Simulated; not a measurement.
# Mn3ZnN, r2SCAN +U: a self-consistent calculation at fixed positions

Program: an electronic-structure code (development build), plane waves with its own PAW datasets. The cell matches entry 1009051 of the Crystallography Open Database, at 1.043 times its volume per atom.

## Input

Lengths are in Å, energies in eV and positions fractional. Keys for the starting density, mixing and convergence are left out.

```yaml
crystal:
  lattice:
    - [3.956959, 0.0, 0.0]
    - [0.0, 3.956959, 0.0]
    - [0.0, 0.0, 3.956959]
  atoms:
    - { symbol: Mn, position: [0.0, 0.5, 0.5] }
    - { symbol: Mn, position: [0.5, 0.0, 0.5] }
    - { symbol: Mn, position: [0.5, 0.5, 0.0] }
    - { symbol: Zn, position: [0.0, 0.0, 0.0] }
    - { symbol: "N", position: [0.5, 0.5, 0.5] }
kpoints:
  mp_grid: { grid: [5, 5, 5], shift: [0.5, 0.5, 0.5] }
magnetization:
  spin_polarized: false
scf:
  occupations: { method: fermi_dirac }
  lower_state_search: "off"
hamiltonian:
  pseudopotentials: { kind: paw }
  xc: r2scan
  hubbard:
    projectors: all-electron-ortho-atomic
    sites: [{ species: Zn, l: d, u_eff: 3.25 }]
basis:
  ecutwfc: 500
```

## Result

- Free energy: -15420.5794 eV per cell, -3084.1159 eV per atom (its zero depends on the PAW datasets)
- Energy extrapolated to zero smearing: -15420.4326 eV per cell
- Valence electrons: 62
- k-points at the start of the run: 10
- Spin: not polarised

Electrons near each atom are the smooth valence density's integral over a sphere (radii in Å: Mn 1.40, Zn 1.40, N 1.02). The spheres may overlap, only waves up to 11 Å⁻¹ are summed, and the values aren't ionic charges.

| Atom | Electrons |
|---|---|
| Mn 1 | 14.75 |
| Mn 2 | 14.75 |
| Mn 3 | 14.75 |
| Zn 4 | 11.28 |
| N 5 | 5.11 |

Eigenvalues of the Hubbard occupation matrices (for one spin):

- Zn 4 3d: 1.00 1.00 1.00 1.00 1.00

Long-wave Fourier components of the smooth valence density, as its integral over the cell times exp(-iG·r), in electrons:

| h k l | d, Å | Re | Im |
|---|---|---|---|
| 0 0 1 | 3.957 | -6.22 | 0.00 |
| 0 1 0 | 3.957 | -6.22 | 0.00 |
| 1 0 0 | 3.957 | -6.22 | 0.00 |
| 0 1 1 | 2.798 | 1.29 | 0.00 |
| 0 1 -1 | 2.798 | 1.29 | 0.00 |
| 1 0 1 | 2.798 | 1.29 | 0.00 |
| 1 0 -1 | 2.798 | 1.29 | 0.00 |
| 1 1 0 | 2.798 | 1.29 | 0.00 |
| 1 -1 0 | 2.798 | 1.29 | 0.00 |
| 1 1 1 | 2.285 | 29.9 | 0.00 |
| 1 1 -1 | 2.285 | 29.9 | 0.00 |
| 1 -1 1 | 2.285 | 29.9 | 0.00 |
| 1 -1 -1 | 2.285 | 29.9 | 0.00 |
| 0 0 2 | 1.978 | 30.6 | 0.00 |

This state isn't known to be the ground state.
